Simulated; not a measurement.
# Br4Nd4Se4S, r2SCAN: a self-consistent calculation at fixed positions

Program: an electronic-structure code (development build), plane waves with its own PAW datasets. The cell is a crystal's, with a point defect. It was generated, and needn't be a real material.

## Input

Lengths are in Å, energies in eV and positions fractional. Keys for the starting density, mixing and convergence are left out.

```yaml
crystal:
  lattice:
    - [7.192325, -0.027413, -0.003507]
    - [-1.181751, 7.094495, 0.001756]
    - [-0.003562, 0.001234, 7.353057]
  atoms:
    - { symbol: Br, position: [0.080176, 0.279768, 0.121979] }
    - { symbol: Br, position: [0.909485, 0.207375, 0.613147] }
    - { symbol: Br, position: [0.908628, 0.708556, 0.892259] }
    - { symbol: Br, position: [0.083949, 0.775872, 0.383424] }
    - { symbol: Nd, position: [0.321381, 0.209602, 0.464648], spin: 3.0 }
    - { symbol: Nd, position: [0.680142, 0.292335, 0.967829], spin: -3.0 }
    - { symbol: Nd, position: [0.682828, 0.79334, 0.528038], spin: 3.0 }
    - { symbol: Nd, position: [0.317021, 0.709143, 0.034074], spin: -3.0 }
    - { symbol: Se, position: [0.562595, 0.008695, 0.244409] }
    - { symbol: Se, position: [0.443637, 0.489408, 0.743939] }
    - { symbol: Se, position: [0.450839, 0.996071, 0.752614] }
    - { symbol: Se, position: [0.541091, 0.49674, 0.260072] }
    - { symbol: S, position: [0.205413, 0.632301, 0.635158] }
kpoints:
  mp_grid: { grid: [3, 3, 3], shift: [0.0, 0.0, 0.5] }
magnetization:
  spin_polarized: true
scf:
  occupations: { method: methfessel_paxton, width: 0.0169 }
hamiltonian:
  pseudopotentials: { kind: paw }
  xc: r2scan
basis:
  ecutwfc: 500
```

## Result

- Free energy: -63394.2940 eV per cell, -4876.4842 eV per atom (its zero depends on the PAW datasets)
- Energy extrapolated to zero smearing: -63394.2940 eV per cell
- Valence electrons: 154
- k-points at the start of the run: 14
- Spin: collinear
- Total spin moment of the cell: about 0.0 μB

Electrons near each atom are the smooth valence density's integral over a sphere (radii in Å: Br 1.40, Nd 1.40, Se 1.40, S 1.32). The spheres may overlap, only waves up to 11 Å⁻¹ are summed, and the values aren't ionic charges. The spin moments are the program's own, from other spheres that don't overlap.

| Atom | Electrons | Spin moment, μB |
|---|---|---|
| Br 1 | 6.10 | 0.01 |
| Br 2 | 6.11 | 0.00 |
| Br 3 | 6.12 | 0.01 |
| Br 4 | 6.19 | 0.00 |
| Nd 5 | 11.41 | 3.07 |
| Nd 6 | 11.41 | -3.15 |
| Nd 7 | 11.39 | 3.09 |
| Nd 8 | 11.39 | -3.12 |
| Se 9 | 15.19 | -0.01 |
| Se 10 | 15.28 | 0.00 |
| Se 11 | 15.19 | 0.01 |
| Se 12 | 15.21 | 0.00 |
| S 13 | 5.34 | 0.04 |

Long-wave Fourier components of the smooth valence density, as its integral over the cell times exp(-iG·r), in electrons:

| h k l | d, Å | Re | Im |
|---|---|---|---|
| 0 0 1 | 7.353 | -4.19 | 2.74 |
| 1 0 0 | 7.090 | -53.9 | -4.47 |
| 0 1 0 | 7.090 | -3.49 | 1.98 |
| 1 -1 0 | 5.497 | -4.28 | 2.93 |
| 1 0 -1 | 5.106 | -6.63 | 2.17 |
| 0 1 1 | 5.105 | -12.4 | -3.90 |
| 0 1 -1 | 5.103 | -6.78 | 0.12 |
| 1 0 1 | 5.102 | 6.76 | 3.62 |
| 1 1 0 | 4.639 | 2.60 | 7.77 |
| 1 -1 -1 | 4.404 | -22.4 | 1.44 |
| 1 -1 1 | 4.400 | -23.3 | -4.98 |
| 1 1 -1 | 3.924 | 21.9 | -3.09 |
| 1 1 1 | 3.923 | 20.2 | -2.04 |
| 0 0 2 | 3.676 | -18.0 | -2.75 |

This state isn't known to be the ground state. An open f shell has many self-consistent states, and a run often ends in a higher one.
